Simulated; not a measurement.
# Cl2Be2Cr2, a composed functional: a self-consistent calculation at fixed positions

Program: an electronic-structure code (development build), plane waves with its own PAW datasets. The cell is a known structure type with other elements put in, then strained and with its atoms displaced. It was generated, and needn't be a real material.

## Input

Lengths are in Å, energies in eV and positions fractional. Keys for the starting density, mixing and convergence are left out.

```yaml
crystal:
  lattice:
    - [3.923418, 0.000129, -9.4e-05]
    - [0.000107, 3.24639, -1.6e-05]
    - [-0.000187, -3.9e-05, 7.773947]
  atoms:
    - { symbol: Cl, position: [0.988879, 0.011069, 0.328299] }
    - { symbol: Cl, position: [0.488275, 0.536099, 0.691507] }
    - { symbol: Be, position: [0.03591, 0.971173, 0.96349] }
    - { symbol: Be, position: [0.508317, 0.510701, 0.044115] }
    - { symbol: Cr, position: [0.030525, 0.480533, 0.088588], spin: 3.0 }
    - { symbol: Cr, position: [0.485046, 0.020946, 0.886077], spin: -3.0 }
kpoints:
  mp_grid: { grid: [5, 6, 3], shift: [0, 0, 0] }
magnetization:
  spin_polarized: true
scf:
  occupations: { method: fermi_dirac }
hamiltonian:
  pseudopotentials: { kind: paw }
  xc: { exchange: pbe, correlation: pbe, exx: { coeff: 0.062 } }
total_charge: 2
basis:
  ecutwfc: 420
```

## Result

- Free energy: -9107.0487 eV per cell, -1517.8415 eV per atom (its zero depends on the PAW datasets)
- Energy extrapolated to zero smearing: -9107.0308 eV per cell
- Valence electrons: 44
- k-points at the start of the run: 46
- Spin: collinear
- Total spin moment of the cell: about 0.0 μB

Electrons near each atom are the smooth valence density's integral over a sphere (radii in Å: Cl 1.28, Be 1.31, Cr 1.40). The spheres may overlap, only waves up to 11 Å⁻¹ are summed, and the values aren't ionic charges. The spin moments are the program's own, from other spheres that don't overlap.

| Atom | Electrons | Spin moment, μB |
|---|---|---|
| Cl 1 | 5.87 | -0.02 |
| Cl 2 | 6.08 | 0.00 |
| Be 3 | 3.24 | 0.07 |
| Be 4 | 2.70 | -0.03 |
| Cr 5 | 13.67 | 1.95 |
| Cr 6 | 13.81 | -1.96 |

Long-wave Fourier components of the smooth valence density, as its integral over the cell times exp(-iG·r), in electrons:

| h k l | d, Å | Re | Im |
|---|---|---|---|
| 0 0 1 | 7.774 | 18.7 | 1.89 |
| 1 0 0 | 3.923 | -0.14 | -3.33 |
| 0 0 2 | 3.887 | 2.34 | 1.77 |
| 1 0 -1 | 3.503 | 0.21 | 16.3 |
| 1 0 1 | 3.503 | 0.60 | -21.6 |
| 0 1 0 | 3.246 | 0.07 | -1.72 |
| 0 1 -1 | 2.996 | -0.47 | -6.74 |
| 0 1 1 | 2.996 | -2.01 | 2.91 |
| 1 0 -2 | 2.761 | 4.12 | 10.9 |
| 1 0 2 | 2.761 | 2.26 | -12.9 |
| 0 0 3 | 2.591 | 0.71 | -2.24 |
| 1 1 0 | 2.501 | -10.8 | 0.41 |
| 1 -1 0 | 2.501 | -10.4 | 1.64 |
| 0 1 -2 | 2.492 | -2.66 | -19.6 |

This state isn't known to be the ground state.
